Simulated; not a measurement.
# Yb2Pt6, PBE: a self-consistent calculation at fixed positions

Program: an electronic-structure code (development build), plane waves with its own PAW datasets. The cell matches entry 1537896 of the Crystallography Open Database, at 0.987 times its volume per atom.

## Input

Lengths are in Å, energies in eV and positions fractional. Keys for the starting density, mixing and convergence are left out.

```yaml
crystal:
  lattice:
    - [4.01389723, 0.0, 0.0]
    - [0.0, 4.01389723, 0.0]
    - [0.0, 0.0, 8.02779446]
  atoms:
    - { symbol: Yb, position: [0.0, 0.0, 0.0] }
    - { symbol: Yb, position: [0.0, 0.0, 0.5] }
    - { symbol: Pt, position: [0.0, 0.5, 0.25] }
    - { symbol: Pt, position: [0.0, 0.5, 0.75] }
    - { symbol: Pt, position: [0.5, 0.0, 0.25] }
    - { symbol: Pt, position: [0.5, 0.0, 0.75] }
    - { symbol: Pt, position: [0.5, 0.5, 0.0] }
    - { symbol: Pt, position: [0.5, 0.5, 0.5] }
kpoints:
  mp_grid: { grid: [5, 5, 3], shift: [0.5, 0.5, 0.5] }
magnetization:
  spin_polarized: true
scf:
  occupations: { method: fermi_dirac }
hamiltonian:
  pseudopotentials: { kind: paw }
  xc: pbe
basis:
  ecutwfc: 420
```

## Result

- Free energy: -102733.9129 eV per cell, -12841.7391 eV per atom (its zero depends on the PAW datasets)
- Energy extrapolated to zero smearing: -102733.6345 eV per cell
- Valence electrons: 156
- k-points at the start of the run: 12
- Spin: collinear
- Total spin moment of the cell: about 1.2 μB

Electrons near each atom are the smooth valence density's integral over a sphere (radii in Å: Yb 1.40, Pt 1.40). The spheres may overlap, only waves up to 11 Å⁻¹ are summed, and the values aren't ionic charges. The spin moments are the program's own, from other spheres that don't overlap.

| Atom | Electrons | Spin moment, μB |
|---|---|---|
| Yb 1 | 22.41 | 0.50 |
| Yb 2 | 22.41 | 0.50 |
| Pt 3 | 17.10 | 0.03 |
| Pt 4 | 17.10 | 0.03 |
| Pt 5 | 17.10 | 0.03 |
| Pt 6 | 17.10 | 0.03 |
| Pt 7 | 17.10 | 0.03 |
| Pt 8 | 17.10 | 0.03 |

Long-wave Fourier components of the smooth valence density, as its integral over the cell times exp(-iG·r), in electrons:

| h k l | d, Å | Re | Im |
|---|---|---|---|
| 0 0 2 | 4.014 | 11.1 | 0.00 |
| 0 1 0 | 4.014 | 11.1 | 0.00 |
| 1 0 0 | 4.014 | 11.1 | 0.00 |
| 0 1 2 | 2.838 | 11.1 | 0.00 |
| 0 1 -2 | 2.838 | 11.1 | 0.00 |
| 1 0 2 | 2.838 | 11.1 | 0.00 |
| 1 0 -2 | 2.838 | 11.1 | 0.00 |
| 1 1 0 | 2.838 | 11.1 | 0.00 |
| 1 -1 0 | 2.838 | 11.1 | 0.00 |
| 1 1 2 | 2.317 | 75.3 | 0.00 |
| 1 1 -2 | 2.317 | 75.3 | 0.00 |
| 1 -1 2 | 2.317 | 75.3 | 0.00 |
| 1 -1 -2 | 2.317 | 75.3 | 0.00 |
| 0 0 4 | 2.007 | 62.1 | 0.00 |

This state isn't known to be the ground state.
